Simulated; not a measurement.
# Re, PBE: a self-consistent calculation at fixed positions

Program: an electronic-structure code (development build), plane waves with its own PAW datasets. The cell is a known structure type with other elements put in, then strained and with its atoms displaced. It was generated, and needn't be a real material.

## Input

Lengths are in Å, energies in eV and positions fractional. Keys for the starting density, mixing and convergence are left out.

```yaml
crystal:
  lattice:
    - [-0.002374, 2.031778, 2.007113]
    - [2.038485, 0.00155, 2.003189]
    - [2.032073, 2.021443, 0.007961]
  atoms:
    - { symbol: Re, position: [0.033684, 0.049027, 0.006953] }
kpoints:
  mp_grid: { grid: [8, 8, 8], shift: [0.0, 0.5, 0.0] }
magnetization:
  spin_polarized: false
scf:
  occupations: { method: fermi_dirac }
  lower_state_search: "off"
hamiltonian:
  pseudopotentials: { kind: paw }
  xc: pbe
basis:
  ecutwfc: 420
```

## Result

- Free energy: -10867.8830 eV per cell, -10867.8830 eV per atom (its zero depends on the PAW datasets)
- Energy extrapolated to zero smearing: -10867.8676 eV per cell
- Valence electrons: 15
- k-points at the start of the run: 256
- Spin: not polarised

Electrons near each atom are the smooth valence density's integral over a sphere (radii in Å: Re 1.40). The spheres may overlap, only waves up to 11 Å⁻¹ are summed, and the values aren't ionic charges.

| Atom | Electrons |
|---|---|
| Re 1 | 13.63 |

Long-wave Fourier components of the smooth valence density, as its integral over the cell times exp(-iG·r), in electrons:

| h k l | d, Å | Re | Im |
|---|---|---|---|
| 1 0 0 | 2.340 | 5.76 | -1.24 |
| 1 1 1 | 2.337 | 4.97 | -3.14 |
| 0 1 0 | 2.334 | 5.58 | -1.77 |
| 0 0 1 | 2.324 | 5.82 | -0.25 |
| 0 1 1 | 2.036 | 4.35 | -1.60 |
| 1 0 1 | 2.026 | 4.44 | -1.16 |
| 1 1 0 | 2.001 | 3.89 | -2.23 |
| 1 -1 0 | 1.439 | 2.05 | 0.20 |
| 1 1 2 | 1.433 | 1.67 | -1.16 |
| 1 2 1 | 1.429 | 1.30 | -1.54 |
| 2 1 1 | 1.428 | 1.44 | -1.41 |
| 1 0 -1 | 1.426 | 1.97 | -0.33 |
| 0 1 -1 | 1.419 | 1.90 | -0.52 |
| 0 2 1 | 1.227 | 0.83 | -0.64 |

This state isn't known to be the ground state.
